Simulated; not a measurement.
# GaHGeCa, PBE: a self-consistent calculation at fixed positions

Program: an electronic-structure code (development build), plane waves with its own PAW datasets. The cell is strained, with displaced atoms. It was generated, and needn't be a real material.

## Input

Lengths are in Å, energies in eV and positions fractional. Keys for the starting density, mixing and convergence are left out.

```yaml
crystal:
  lattice:
    - [1.999043, 3.503968, -0.061781]
    - [-1.995112, 3.501699, -0.048837]
    - [-0.014966, -0.073845, 4.655727]
  atoms:
    - { symbol: Ga, position: [0.648612, 0.675494, 0.579102] }
    - { symbol: H, position: [0.665287, 0.684984, 0.940986] }
    - { symbol: Ge, position: [0.346059, 0.320169, 0.410476] }
    - { symbol: Ca, position: [0.966305, 0.026, 0.999021] }
kpoints:
  mp_grid: { grid: [5, 5, 4], shift: [0.5, 0.5, 0.5] }
magnetization:
  spin_polarized: false
scf:
  occupations: { method: fermi_dirac }
  lower_state_search: "off"
hamiltonian:
  pseudopotentials: { kind: paw }
  xc: pbe
basis:
  ecutwfc: 420
```

## Result

- Free energy: -9912.2304 eV per cell, -2478.0576 eV per atom (its zero depends on the PAW datasets)
- Energy extrapolated to zero smearing: -9912.2297 eV per cell
- Valence electrons: 38
- k-points at the start of the run: 50
- Spin: not polarised

Electrons near each atom are the smooth valence density's integral over a sphere (radii in Å: Ga 1.40, H 0.66, Ge 1.40, Ca 1.40). The spheres may overlap, only waves up to 11 Å⁻¹ are summed, and the values aren't ionic charges.

| Atom | Electrons |
|---|---|
| Ga 1 | 12.39 |
| H 2 | 0.69 |
| Ge 3 | 13.17 |
| Ca 4 | 8.51 |

Long-wave Fourier components of the smooth valence density, as its integral over the cell times exp(-iG·r), in electrons:

| h k l | d, Å | Re | Im |
|---|---|---|---|
| 0 0 1 | 4.654 | -11.3 | -0.74 |
| 1 1 0 | 3.502 | -3.92 | 0.07 |
| 1 0 0 | 3.471 | -6.08 | 1.18 |
| 0 1 0 | 3.468 | -3.07 | -1.13 |
| 1 1 -1 | 2.841 | 4.12 | -0.72 |
| 1 0 -1 | 2.811 | 21.6 | 1.69 |
| 0 1 -1 | 2.794 | 20.2 | -0.21 |
| 0 1 1 | 2.768 | 3.28 | 0.14 |
| 1 1 1 | 2.756 | 20.3 | 0.35 |
| 1 0 1 | 2.754 | 6.11 | 2.17 |
| 0 0 2 | 2.327 | 12.6 | 1.29 |
| 2 1 0 | 2.016 | 18.1 | 1.51 |
| 1 2 0 | 2.014 | 18.2 | 0.12 |
| 1 -1 0 | 1.997 | 17.7 | 1.35 |

This state isn't known to be the ground state.
